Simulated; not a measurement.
# CoS4Mo2, PBE: a self-consistent calculation at fixed positions

Program: an electronic-structure code (development build), plane waves with its own PAW datasets. The cell is strained, with displaced atoms. It was generated, and needn't be a real material.

## Input

Lengths are in Å, energies in eV and positions fractional. Keys for the starting density, mixing and convergence are left out.

```yaml
crystal:
  lattice:
    - [0.050022, 3.180953, -0.005417]
    - [3.551786, -1.542612, 5.18723]
    - [2.804914, 0.05205, -5.216767]
  atoms:
    - { symbol: Co, position: [0.982769, 0.994001, 0.994744] }
    - { symbol: S, position: [0.341238, 0.722048, 0.038403] }
    - { symbol: S, position: [0.64084, 0.264994, 0.965151] }
    - { symbol: S, position: [0.100089, 0.22773, 0.464989] }
    - { symbol: S, position: [0.911327, 0.810267, 0.568659] }
    - { symbol: Mo, position: [0.245489, 0.503783, 0.294128] }
    - { symbol: Mo, position: [0.775794, 0.486138, 0.697492] }
kpoints:
  mp_grid: { grid: [6, 3, 4], shift: [0.5, 0.5, 0.5] }
magnetization:
  spin_polarized: false
scf:
  occupations: { method: fermi_dirac, width: 0.0127 }
  lower_state_search: "off"
hamiltonian:
  pseudopotentials: { kind: paw }
  xc: pbe
basis:
  ecutwfc: 420
```

## Result

- Free energy: -18649.6772 eV per cell, -2664.2396 eV per atom (its zero depends on the PAW datasets)
- Energy extrapolated to zero smearing: -18649.6752 eV per cell
- Valence electrons: 69
- k-points at the start of the run: 36
- Spin: not polarised

Electrons near each atom are the smooth valence density's integral over a sphere (radii in Å: Co 1.39, S 1.32, Mo 1.40). The spheres may overlap, only waves up to 11 Å⁻¹ are summed, and the values aren't ionic charges.

| Atom | Electrons |
|---|---|
| Co 1 | 16.88 |
| S 2 | 5.57 |
| S 3 | 5.58 |
| S 4 | 5.85 |
| S 5 | 5.53 |
| Mo 6 | 12.94 |
| Mo 7 | 13.17 |

Long-wave Fourier components of the smooth valence density, as its integral over the cell times exp(-iG·r), in electrons:

| h k l | d, Å | Re | Im |
|---|---|---|---|
| 0 1 0 | 5.604 | -6.52 | -0.47 |
| 0 0 1 | 5.270 | 8.69 | 1.14 |
| 0 1 -1 | 5.202 | 18.1 | -0.08 |
| 0 1 1 | 3.182 | 16.2 | 1.98 |
| 0 2 -1 | 3.138 | 10.3 | -0.78 |
| 1 0 0 | 3.080 | 15.5 | 0.93 |
| 1 -1 0 | 3.038 | 10.4 | 1.41 |
| 0 1 -2 | 2.961 | 20.6 | -1.04 |
| 1 -1 1 | 2.822 | 21.5 | 0.26 |
| 0 2 0 | 2.802 | 18.0 | 2.47 |
| 1 0 -1 | 2.781 | 20.6 | -0.65 |
| 0 0 2 | 2.635 | 7.65 | -0.56 |
| 0 2 -2 | 2.601 | -6.56 | -0.23 |
| 1 0 1 | 2.552 | -7.50 | 2.53 |

This state isn't known to be the ground state.
